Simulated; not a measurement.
# Ni2Se2Tl, PBE: a self-consistent calculation at fixed positions

Program: an electronic-structure code (development build), plane waves with its own PAW datasets. The cell is a crystal's, with a point defect. It was generated, and needn't be a real material.

## Input

Lengths are in Å, energies in eV and positions fractional. Keys for the starting density, mixing and convergence are left out.

```yaml
crystal:
  lattice:
    - [-0.01444, 3.808016, 0.013214]
    - [3.803747, -0.01444, -0.014047]
    - [1.919015, 1.87387, -6.608058]
  atoms:
    - { symbol: Ni, position: [0.745858, 0.228992, 0.513358] }
    - { symbol: Ni, position: [0.280675, 0.741348, 0.493726] }
    - { symbol: Se, position: [0.346068, 0.420747, 0.275069] }
    - { symbol: Tl, position: [0.640416, 0.630004, 0.721123] }
    - { symbol: Se, position: [0.99305, 0.007655, 7.3e-05] }
kpoints:
  mp_grid: { grid: [5, 5, 3], shift: [0.0, 0.5, 0.5] }
magnetization:
  spin_polarized: false
scf:
  occupations: { method: fermi_dirac }
  lower_state_search: "off"
hamiltonian:
  pseudopotentials: { kind: paw }
  xc: pbe
basis:
  ecutwfc: 420
```

## Result

- Free energy: -34059.5766 eV per cell, -6811.9153 eV per atom (its zero depends on the PAW datasets)
- Energy extrapolated to zero smearing: -34059.5031 eV per cell
- Valence electrons: 81
- k-points at the start of the run: 38
- Spin: not polarised

Electrons near each atom are the smooth valence density's integral over a sphere (radii in Å: Ni 1.38, Se 1.40, Tl 1.40). The spheres may overlap, only waves up to 11 Å⁻¹ are summed, and the values aren't ionic charges.

| Atom | Electrons |
|---|---|
| Ni 1 | 17.92 |
| Ni 2 | 17.97 |
| Se 3 | 15.08 |
| Tl 4 | 11.57 |
| Se 5 | 14.72 |

Long-wave Fourier components of the smooth valence density, as the integral over the cell of the density times exp(-iG·r), in electrons:

| h k l | d, Å | Re | Im |
|---|---|---|---|
| 0 0 1 | 6.607 | -23.3 | -2.66 |
| 1 0 0 | 3.666 | -3.18 | -2.76 |
| 0 1 1 | 3.662 | 3.91 | 4.20 |
| 1 0 1 | 3.652 | -0.49 | 2.40 |
| 0 1 0 | 3.648 | -2.96 | -0.25 |
| 0 0 2 | 3.304 | 21.7 | -0.45 |
| 1 0 -1 | 2.891 | 30.4 | -1.21 |
| 0 1 2 | 2.889 | 24.5 | -1.54 |
| 1 0 2 | 2.871 | 24.9 | 3.60 |
| 0 1 -1 | 2.869 | 19.8 | -5.66 |
| 1 -1 0 | 2.701 | -0.25 | 9.63 |
| 1 1 1 | 2.681 | 0.11 | -2.03 |
| 1 -1 -1 | 2.509 | 26.7 | -0.58 |
| 1 -1 1 | 2.492 | 35.7 | -7.63 |

This state isn't known to be the ground state. Spin polarisation was switched off, and a magnetic state may lie much lower.
